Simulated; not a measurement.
# H2CrLuBi2O4Br, a composed functional: a self-consistent calculation at fixed positions

Program: an electronic-structure code (development build), plane waves with its own PAW datasets. The cell is a stack of two films. It was generated, and needn't be a real material.

## Input

Lengths are in Å, energies in eV and positions fractional. Keys for the starting density, mixing and convergence are left out.

```yaml
crystal:
  lattice:
    - [3.28751, -0.013353, 0.008994]
    - [0.670297, 3.053567, -0.020479]
    - [0.04084, -0.107459, 14.929868]
  atoms:
    - { symbol: H, position: [0.466489, 0.304917, 0.072215] }
    - { symbol: H, position: [0.808669, 0.634017, 0.020444] }
    - { symbol: Cr, position: [0.136601, 0.976984, 0.04796] }
    - { symbol: Lu, position: [0.561132, 0.359766, 0.935497] }
    - { symbol: Bi, position: [0.077773, 0.85087, 0.695228] }
    - { symbol: Bi, position: [0.061069, 0.847374, 0.286354] }
    - { symbol: O, position: [0.073549, 0.343208, 0.80014] }
    - { symbol: O, position: [0.572181, 0.848392, 0.801945] }
    - { symbol: O, position: [0.075981, 0.344557, 0.174691] }
    - { symbol: O, position: [0.562989, 0.846744, 0.174782] }
    - { symbol: Br, position: [0.568988, 0.34978, 0.490092] }
kpoints:
  mp_grid: { grid: [6, 6, 2], shift: [0.5, 0.0, 0.5] }
magnetization:
  spin_polarized: false
scf:
  occupations: { method: fermi_dirac }
  lower_state_search: "off"
hamiltonian:
  pseudopotentials: { kind: paw }
  xc: { exchange: b88, correlation: pbe }
basis:
  ecutwfc: 420
```

## Result

- Free energy: -48124.1299 eV per cell, -4374.9209 eV per atom (its zero depends on the PAW datasets)
- Energy extrapolated to zero smearing: -48124.0083 eV per cell
- Valence electrons: 102
- k-points at the start of the run: 36
- Spin: not polarised

Electrons near each atom are the smooth valence density's integral over a sphere (radii in Å: H 0.66, Cr 1.40, Lu 1.40, Bi 1.40, O 0.95, Br 1.40). The spheres may overlap, only waves up to 11 Å⁻¹ are summed, and the values aren't ionic charges.

| Atom | Electrons |
|---|---|
| H 1 | 0.67 |
| H 2 | 0.73 |
| Cr 3 | 13.61 |
| Lu 4 | 23.26 |
| Bi 5 | 12.87 |
| Bi 6 | 12.80 |
| O 7 | 5.58 |
| O 8 | 5.56 |
| O 9 | 5.52 |
| O 10 | 5.48 |
| Br 11 | 5.95 |

Long-wave Fourier components of the smooth valence density, as its integral over the cell times exp(-iG·r), in electrons:

| h k l | d, Å | Re | Im |
|---|---|---|---|
| 0 0 1 | 14.928 | 31.7 | 4.83 |
| 0 0 2 | 7.464 | -3.61 | 4.27 |
| 0 0 3 | 4.976 | 8.23 | 7.04 |
| 0 0 4 | 3.732 | 14.8 | 10.9 |
| 1 0 0 | 3.214 | 1.43 | -6.31 |
| 1 0 1 | 3.147 | -15.2 | -8.14 |
| 1 0 -1 | 3.136 | -6.73 | 8.48 |
| 0 1 0 | 3.056 | 5.36 | -1.83 |
| 0 1 -1 | 3.002 | -8.25 | -5.60 |
| 0 0 5 | 2.986 | -9.08 | 5.93 |
| 0 1 1 | 2.986 | 2.95 | -19.0 |
| 1 0 2 | 2.961 | -30.1 | -10.0 |
| 1 0 -2 | 2.943 | -10.1 | 21.6 |
| 0 1 -2 | 2.843 | -20.2 | -6.28 |

This state isn't known to be the ground state.
